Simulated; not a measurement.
# Pb2O6Ni2, r2SCAN: a self-consistent calculation at fixed positions

Program: an electronic-structure code (development build), plane waves with its own PAW datasets. The cell is a known structure type with other elements put in, at an estimated volume. It was generated, and needn't be a real material.

## Input

Lengths are in Å, energies in eV and positions fractional. Keys for the starting density, mixing and convergence are left out.

```yaml
crystal:
  lattice:
    - [2.81874422, 2.82209367, 0.0]
    - [2.81874422, -2.82209367, 0.0]
    - [0.0, 0.0, -7.91353979]
  atoms:
    - { symbol: Pb, position: [0.0, 0.0, 0.0] }
    - { symbol: Pb, position: [0.0, 0.0, 0.5] }
    - { symbol: O, position: [0.482, 0.038, 0.25] }
    - { symbol: O, position: [0.482, 0.038, 0.75] }
    - { symbol: O, position: [0.962, 0.518, 0.25] }
    - { symbol: O, position: [0.962, 0.518, 0.75] }
    - { symbol: O, position: [0.48, 0.52, 0.0] }
    - { symbol: O, position: [0.48, 0.52, 0.5] }
    - { symbol: Ni, position: [0.469, 0.531, 0.25], spin: 2.0 }
    - { symbol: Ni, position: [0.469, 0.531, 0.75], spin: 2.0 }
kpoints:
  mp_grid: { grid: [5, 5, 3], shift: [0.0, 0.0, 0.0] }
magnetization:
  spin_polarized: true
scf:
  occupations: { method: tetrahedron }
hamiltonian:
  pseudopotentials: { kind: paw }
  xc: r2scan
basis:
  ecutwfc: 500
```

## Result

- Free energy: -38935.7630 eV per cell, -3893.5763 eV per atom (its zero depends on the PAW datasets)
- Valence electrons: 100
- k-points at the start of the run: 18
- Spin: collinear
- Total spin moment of the cell: about 0.0 μB

Electrons near each atom are the smooth valence density's integral over a sphere (radii in Å: Pb 1.40, O 0.95, Ni 1.38). The spheres may overlap, only waves up to 11 Å⁻¹ are summed, and the values aren't ionic charges. The spin moments are the program's own, from other spheres that don't overlap.

| Atom | Electrons | Spin moment, μB |
|---|---|---|
| Pb 1 | 11.68 | -0.06 |
| Pb 2 | 11.68 | -0.06 |
| O 3 | 5.56 | -0.29 |
| O 4 | 5.56 | -0.29 |
| O 5 | 5.56 | -0.29 |
| O 6 | 5.56 | -0.29 |
| O 7 | 5.57 | -0.28 |
| O 8 | 5.57 | -0.28 |
| Ni 9 | 17.89 | 0.93 |
| Ni 10 | 17.89 | 0.93 |

Long-wave Fourier components of the smooth valence density, as the integral over the cell of the density times exp(-iG·r), in electrons:

| h k l | d, Å | Re | Im |
|---|---|---|---|
| 0 1 0 | 3.989 | -20.8 | 5.75 |
| 1 0 0 | 3.989 | -20.8 | -5.75 |
| 0 0 2 | 3.957 | -21.2 | 0.00 |
| 1 -1 0 | 2.822 | 30.1 | 6.08 |
| 1 1 0 | 2.819 | 31.3 | 0.00 |
| 0 1 2 | 2.809 | 30.9 | -2.88 |
| 0 1 -2 | 2.809 | 30.9 | -2.88 |
| 1 0 2 | 2.809 | 30.9 | 2.88 |
| 1 0 -2 | 2.809 | 30.9 | 2.88 |
| 1 -1 2 | 2.298 | 9.64 | -2.11 |
| 1 -1 -2 | 2.298 | 9.64 | -2.11 |
| 1 1 2 | 2.296 | 8.88 | 0.00 |
| 1 1 -2 | 2.296 | 8.88 | 0.00 |
| 0 2 0 | 1.994 | 44.6 | -13.5 |

This state isn't known to be the ground state.
